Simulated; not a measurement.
# K2AlS5, PBE: a self-consistent calculation at fixed positions

Program: an electronic-structure code (development build), plane waves with its own PAW datasets. The cell is a known structure type with other elements put in, at an estimated volume. It was generated, and needn't be a real material.

## Input

Lengths are in Å, energies in eV and positions fractional. Keys for the starting density, mixing and convergence are left out.

```yaml
crystal:
  lattice:
    - [6.6126, 0.0, 0.0]
    - [0.0, 6.6126, 0.0]
    - [0.0, 0.0, 4.100588]
  atoms:
    - { symbol: K, position: [0.0, 0.5, 0.5] }
    - { symbol: K, position: [0.5, 0.0, 0.5] }
    - { symbol: Al, position: [0.0, 0.0, 0.0] }
    - { symbol: S, position: [0.0, 0.0, 0.5] }
    - { symbol: S, position: [0.219, 0.219, 0.0] }
    - { symbol: S, position: [0.781, 0.219, 0.0] }
    - { symbol: S, position: [0.781, 0.781, 0.0] }
    - { symbol: S, position: [0.219, 0.781, 0.0] }
kpoints:
  mp_grid: { grid: [3, 3, 5], shift: [0.0, 0.0, 0.0] }
magnetization:
  spin_polarized: false
scf:
  occupations: { method: gaussian, width: 0.0229 }
  lower_state_search: "off"
hamiltonian:
  pseudopotentials: { kind: paw }
  xc: pbe
basis:
  ecutwfc: 420
```

## Result

- Free energy: -8121.9882 eV per cell, -1015.2485 eV per atom (its zero depends on the PAW datasets)
- Energy extrapolated to zero smearing: -8121.9858 eV per cell
- Valence electrons: 51
- k-points at the start of the run: 9
- Spin: not polarised

Electrons near each atom are the smooth valence density's integral over a sphere (radii in Å: K 1.40, Al 1.40, S 1.32). The spheres may overlap, only waves up to 11 Å⁻¹ are summed, and the values aren't ionic charges.

| Atom | Electrons |
|---|---|
| K 1 | 7.90 |
| K 2 | 7.90 |
| Al 3 | 4.71 |
| S 4 | 5.49 |
| S 5 | 5.33 |
| S 6 | 5.33 |
| S 7 | 5.33 |
| S 8 | 5.33 |

Long-wave Fourier components of the smooth valence density, as its integral over the cell times exp(-iG·r), in electrons:

| h k l | d, Å | Re | Im |
|---|---|---|---|
| 0 1 0 | 6.613 | 11.1 | 0.00 |
| 1 0 0 | 6.613 | 11.1 | 0.00 |
| 1 1 0 | 4.676 | -7.09 | 0.00 |
| 1 -1 0 | 4.676 | -7.09 | 0.00 |
| 0 0 1 | 4.101 | 0.56 | 0.00 |
| 0 1 1 | 3.485 | 0.28 | 0.00 |
| 0 1 -1 | 3.485 | 0.28 | 0.00 |
| 1 0 1 | 3.485 | 0.28 | 0.00 |
| 1 0 -1 | 3.485 | 0.28 | 0.00 |
| 0 2 0 | 3.306 | 3.52 | 0.00 |
| 2 0 0 | 3.306 | 3.52 | 0.00 |
| 1 1 1 | 3.083 | 8.78 | 0.00 |
| 1 1 -1 | 3.083 | 8.78 | 0.00 |
| 1 -1 1 | 3.083 | 8.78 | 0.00 |

This state isn't known to be the ground state.
